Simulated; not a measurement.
# Cs3Cl6Sc, BLYP: a self-consistent calculation at fixed positions

Program: an electronic-structure code (development build), plane waves with its own PAW datasets. The cell is disordered. It was generated, and needn't be a real material.

## Input

Lengths are in Å, energies in eV and positions fractional. Keys for the starting density, mixing and convergence are left out.

```yaml
crystal:
  lattice:
    - [6.674261, 0.726208, 0.754363]
    - [-1.094224, 7.446017, 0.00278]
    - [0.157136, -1.151432, 7.126217]
  atoms:
    - { symbol: Cs, position: [0.404007, 0.490361, 0.887577] }
    - { symbol: Cs, position: [0.504283, 0.19921, 0.328505] }
    - { symbol: Cs, position: [0.91177, 0.841651, 0.968634] }
    - { symbol: Cl, position: [0.098674, 0.828618, 0.387179] }
    - { symbol: Cl, position: [0.738893, 0.808225, 0.521862] }
    - { symbol: Cl, position: [0.460153, 0.744053, 0.315436] }
    - { symbol: Cl, position: [0.049406, 0.270619, 0.149808] }
    - { symbol: Cl, position: [0.659317, 0.102218, 0.734776] }
    - { symbol: Cl, position: [0.289813, 0.049815, 0.727204] }
    - { symbol: Sc, position: [0.940001, 0.385496, 0.621627] }
kpoints:
  mp_grid: { grid: [3, 3, 3], shift: [0.0, 0.0, 0.0] }
magnetization:
  spin_polarized: false
scf:
  occupations: { method: fermi_dirac }
  lower_state_search: "off"
hamiltonian:
  pseudopotentials: { kind: paw }
  xc: blyp
basis:
  ecutwfc: 420
```

## Result

- Free energy: -25724.6366 eV per cell, -2572.4637 eV per atom (its zero depends on the PAW datasets)
- Energy extrapolated to zero smearing: -25724.4699 eV per cell
- Valence electrons: 80
- k-points at the start of the run: 14
- Spin: not polarised

Electrons near each atom are the smooth valence density's integral over a sphere (radii in Å: Cs 1.40, Cl 1.28, Sc 1.40). The spheres may overlap, only waves up to 11 Å⁻¹ are summed, and the values aren't ionic charges.

| Atom | Electrons |
|---|---|
| Cs 1 | 6.69 |
| Cs 2 | 6.68 |
| Cs 3 | 6.68 |
| Cl 4 | 6.09 |
| Cl 5 | 6.15 |
| Cl 6 | 6.14 |
| Cl 7 | 6.16 |
| Cl 8 | 6.21 |
| Cl 9 | 6.21 |
| Sc 10 | 9.21 |

Long-wave Fourier components of the smooth valence density, as its integral over the cell times exp(-iG·r), in electrons:

| h k l | d, Å | Re | Im |
|---|---|---|---|
| 0 1 0 | 7.427 | 7.24 | -1.91 |
| 0 0 1 | 7.083 | -9.02 | 4.75 |
| 1 0 0 | 6.710 | 1.75 | 1.59 |
| 0 1 -1 | 5.584 | -9.93 | -2.53 |
| 1 0 1 | 5.163 | -4.22 | -3.38 |
| 1 -1 0 | 5.027 | -0.36 | 1.96 |
| 1 1 0 | 4.932 | -4.48 | 1.59 |
| 0 1 1 | 4.765 | 3.48 | -2.59 |
| 1 0 -1 | 4.624 | 6.00 | -6.37 |
| 1 -1 1 | 4.523 | 12.8 | 0.67 |
| 1 1 -1 | 4.093 | 7.44 | 10.0 |
| 1 1 1 | 4.003 | 4.33 | 2.01 |
| 1 -1 -1 | 3.776 | 8.75 | 6.20 |
| 0 2 0 | 3.713 | -9.87 | 9.43 |

This state isn't known to be the ground state.
